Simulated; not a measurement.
# NBa2H, PBE: a self-consistent calculation at fixed positions

Program: an electronic-structure code (development build), plane waves with its own PAW datasets. The cell is strained, with displaced atoms. It was generated, and needn't be a real material.

## Input

Lengths are in Å, energies in eV and positions fractional. Keys for the starting density, mixing and convergence are left out.

```yaml
crystal:
  lattice:
    - [3.745983, -0.046255, 0.073658]
    - [-1.91305, 3.594888, -0.082336]
    - [0.151682, -2.470328, 6.917799]
  atoms:
    - { symbol: "N", position: [0.488016, 0.999096, 0.498082] }
    - { symbol: Ba, position: [0.241423, 0.493982, 0.721053] }
    - { symbol: Ba, position: [0.755057, 0.503898, 0.280773] }
    - { symbol: H, position: [0.005018, 0.005992, 0.00065] }
kpoints:
  mp_grid: { grid: [6, 5, 3], shift: [0.0, 0.5, 0.5] }
magnetization:
  spin_polarized: false
scf:
  occupations: { method: gaussian, width: 0.081 }
  lower_state_search: "off"
hamiltonian:
  pseudopotentials: { kind: paw }
  xc: pbe
basis:
  ecutwfc: 420
```

## Result

- Free energy: -12300.8586 eV per cell, -3075.2146 eV per atom (its zero depends on the PAW datasets)
- Energy extrapolated to zero smearing: -12300.8586 eV per cell
- Valence electrons: 26
- k-points at the start of the run: 46
- Spin: not polarised

Electrons near each atom are the smooth valence density's integral over a sphere (radii in Å: N 1.02, Ba 1.40, H 0.66). The spheres may overlap, only waves up to 11 Å⁻¹ are summed, and the values aren't ionic charges.

| Atom | Electrons |
|---|---|
| N 1 | 4.67 |
| Ba 2 | 7.44 |
| Ba 3 | 7.45 |
| H 4 | 0.62 |

Long-wave Fourier components of the smooth valence density, as its integral over the cell times exp(-iG·r), in electrons:

| h k l | d, Å | Re | Im |
|---|---|---|---|
| 0 0 1 | 6.882 | -6.88 | -0.05 |
| 0 1 -1 | 3.533 | -1.73 | 0.01 |
| 0 0 2 | 3.441 | -3.17 | 0.18 |
| 0 1 0 | 3.348 | -3.49 | -0.07 |
| 1 -1 0 | 3.280 | -3.07 | -0.27 |
| 1 0 0 | 3.255 | -2.62 | -0.32 |
| 1 -1 1 | 3.227 | -3.05 | 0.32 |
| 1 0 -1 | 3.111 | -2.82 | 0.08 |
| 0 1 -2 | 2.971 | 10.9 | 0.02 |
| 1 0 1 | 2.798 | 10.0 | 0.30 |
| 1 -1 -1 | 2.752 | 9.81 | 0.26 |
| 0 1 1 | 2.668 | -1.30 | -0.08 |
| 1 -1 2 | 2.659 | -0.40 | -0.30 |
| 1 0 -2 | 2.544 | -0.74 | -0.13 |

This state isn't known to be the ground state.
